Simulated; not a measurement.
# Sc8Ni4, LDA: a self-consistent calculation at fixed positions

Program: an electronic-structure code (development build), plane waves with its own PAW datasets. The cell is a known structure type with other elements put in, at an estimated volume. It was generated, and needn't be a real material.

## Input

Lengths are in Å, energies in eV and positions fractional. Keys for the starting density, mixing and convergence are left out.

```yaml
crystal:
  lattice:
    - [6.400013, 0.0, 0.0]
    - [0.0, 4.360203, 0.0]
    - [0.0, 0.0, 7.967007]
  atoms:
    - { symbol: Sc, position: [0.983, 0.25, 0.675] }
    - { symbol: Sc, position: [0.517, 0.75, 0.175] }
    - { symbol: Sc, position: [0.483, 0.25, 0.825] }
    - { symbol: Sc, position: [0.017, 0.75, 0.325] }
    - { symbol: Sc, position: [0.852, 0.25, 0.074] }
    - { symbol: Sc, position: [0.648, 0.75, 0.574] }
    - { symbol: Sc, position: [0.352, 0.25, 0.426] }
    - { symbol: Sc, position: [0.148, 0.75, 0.926] }
    - { symbol: Ni, position: [0.257, 0.25, 0.103] }
    - { symbol: Ni, position: [0.243, 0.75, 0.603] }
    - { symbol: Ni, position: [0.757, 0.25, 0.397] }
    - { symbol: Ni, position: [0.743, 0.75, 0.897] }
kpoints:
  mp_grid: { grid: [3, 4, 3], shift: [0.0, 0.0, 0.5] }
magnetization:
  spin_polarized: false
scf:
  occupations: { method: gaussian, width: 0.2987 }
  lower_state_search: "off"
hamiltonian:
  pseudopotentials: { kind: paw }
  xc: lda
basis:
  ecutwfc: 420
```

## Result

- Free energy: -39810.2876 eV per cell, -3317.5240 eV per atom (its zero depends on the PAW datasets)
- Energy extrapolated to zero smearing: -39809.9946 eV per cell
- Valence electrons: 160
- k-points at the start of the run: 12
- Spin: not polarised

Electrons near each atom are the smooth valence density's integral over a sphere (radii in Å: Sc 1.40, Ni 1.38). The spheres may overlap, only waves up to 11 Å⁻¹ are summed, and the values aren't ionic charges.

| Atom | Electrons |
|---|---|
| Sc 1 | 9.55 |
| Sc 2 | 9.55 |
| Sc 3 | 9.55 |
| Sc 4 | 9.55 |
| Sc 5 | 9.72 |
| Sc 6 | 9.72 |
| Sc 7 | 9.72 |
| Sc 8 | 9.72 |
| Ni 9 | 17.69 |
| Ni 10 | 17.69 |
| Ni 11 | 17.69 |
| Ni 12 | 17.69 |

Long-wave Fourier components of the smooth valence density, as the integral over the cell of the density times exp(-iG·r), in electrons:

| h k l | d, Å | Re | Im |
|---|---|---|---|
| 1 0 1 | 4.989 | 0.67 | 0.00 |
| 1 0 -1 | 4.989 | 0.67 | 0.00 |
| 0 0 2 | 3.983 | 17.1 | 0.00 |
| 0 1 1 | 3.825 | -23.0 | 0.00 |
| 0 1 -1 | 3.825 | 23.0 | 0.00 |
| 1 0 2 | 3.382 | -35.1 | 0.00 |
| 1 0 -2 | 3.382 | 35.1 | 0.00 |
| 1 1 1 | 3.283 | -27.2 | 0.00 |
| 1 1 -1 | 3.283 | -27.2 | 0.00 |
| 1 -1 1 | 3.283 | 27.2 | 0.00 |
| 1 -1 -1 | 3.283 | 27.2 | 0.00 |
| 2 0 0 | 3.200 | -37.7 | 0.00 |
| 2 0 1 | 2.969 | 8.93 | 0.00 |
| 2 0 -1 | 2.969 | -8.93 | 0.00 |

This state isn't known to be the ground state. Spin polarisation was switched off, and a magnetic state may lie much lower.
